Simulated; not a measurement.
# Pt2Co2As2S4, a composed functional: a self-consistent calculation at fixed positions

Program: an electronic-structure code (development build), plane waves with its own PAW datasets. The cell is a known structure type with other elements put in, then strained and with its atoms displaced. It was generated, and needn't be a real material.

## Input

Lengths are in Å, energies in eV and positions fractional. Keys for the starting density, mixing and convergence are left out.

```yaml
crystal:
  lattice:
    - [3.785818, 0.017943, -0.013066]
    - [1.854988, -8.077676, -0.060534]
    - [0.020357, -0.03981, -5.965685]
  atoms:
    - { symbol: Pt, position: [0.257928, 0.605421, 0.72764] }
    - { symbol: Pt, position: [0.911804, 0.38835, 0.274467] }
    - { symbol: Co, position: [0.547907, 0.110655, 0.721462] }
    - { symbol: Co, position: [0.528217, 0.913104, 0.237314] }
    - { symbol: As, position: [0.209739, 0.533778, 0.132262] }
    - { symbol: As, position: [0.844063, 0.448366, 0.655203] }
    - { symbol: S, position: [0.430106, 0.17894, 0.351241] }
    - { symbol: S, position: [0.674411, 0.81995, 0.880358] }
    - { symbol: S, position: [0.171843, 0.766659, 0.347401] }
    - { symbol: S, position: [0.014675, 0.242419, 0.863898] }
kpoints:
  mp_grid: { grid: [5, 3, 3], shift: [0.5, 0.0, 0.0] }
magnetization:
  spin_polarized: false
scf:
  occupations: { method: methfessel_paxton, width: 0.0275 }
  lower_state_search: "off"
hamiltonian:
  pseudopotentials: { kind: paw }
  xc:
    exchange: { pbe: { weight: 1.0, kappa: 0.467, mu: 0.1707 } }
    correlation: lyp
basis:
  ecutwfc: 420
```

## Result

- Free energy: -48260.7788 eV per cell, -4826.0779 eV per atom (its zero depends on the PAW datasets)
- Energy extrapolated to zero smearing: -48260.7789 eV per cell
- Valence electrons: 124
- k-points at the start of the run: 23
- Spin: not polarised

Electrons near each atom are the smooth valence density's integral over a sphere (radii in Å: Pt 1.40, Co 1.39, As 1.40, S 1.32). The spheres may overlap, only waves up to 11 Å⁻¹ are summed, and the values aren't ionic charges.

| Atom | Electrons |
|---|---|
| Pt 1 | 17.19 |
| Pt 2 | 17.59 |
| Co 3 | 16.51 |
| Co 4 | 16.75 |
| As 5 | 14.99 |
| As 6 | 14.89 |
| S 7 | 5.41 |
| S 8 | 5.21 |
| S 9 | 5.45 |
| S 10 | 5.55 |

Long-wave Fourier components of the smooth valence density, as its integral over the cell times exp(-iG·r), in electrons:

| h k l | d, Å | Re | Im |
|---|---|---|---|
| 0 1 0 | 8.086 | -21.1 | -3.95 |
| 0 0 1 | 5.965 | -3.58 | 0.13 |
| 0 1 1 | 4.831 | 6.00 | 3.39 |
| 0 1 -1 | 4.770 | -4.36 | 9.46 |
| 0 2 0 | 4.043 | 22.5 | 1.53 |
| 1 0 0 | 3.694 | -7.19 | -2.84 |
| 1 1 0 | 3.678 | -22.4 | 4.42 |
| 0 2 1 | 3.368 | 36.7 | -3.57 |
| 0 2 -1 | 3.326 | -35.4 | 1.72 |
| 1 0 1 | 3.146 | -3.38 | -12.1 |
| 1 1 1 | 3.145 | -15.3 | 18.7 |
| 1 0 -1 | 3.135 | 3.23 | -3.10 |
| 1 1 -1 | 3.117 | 12.9 | -4.37 |
| 1 -1 0 | 3.112 | -51.8 | 17.8 |

This state isn't known to be the ground state.
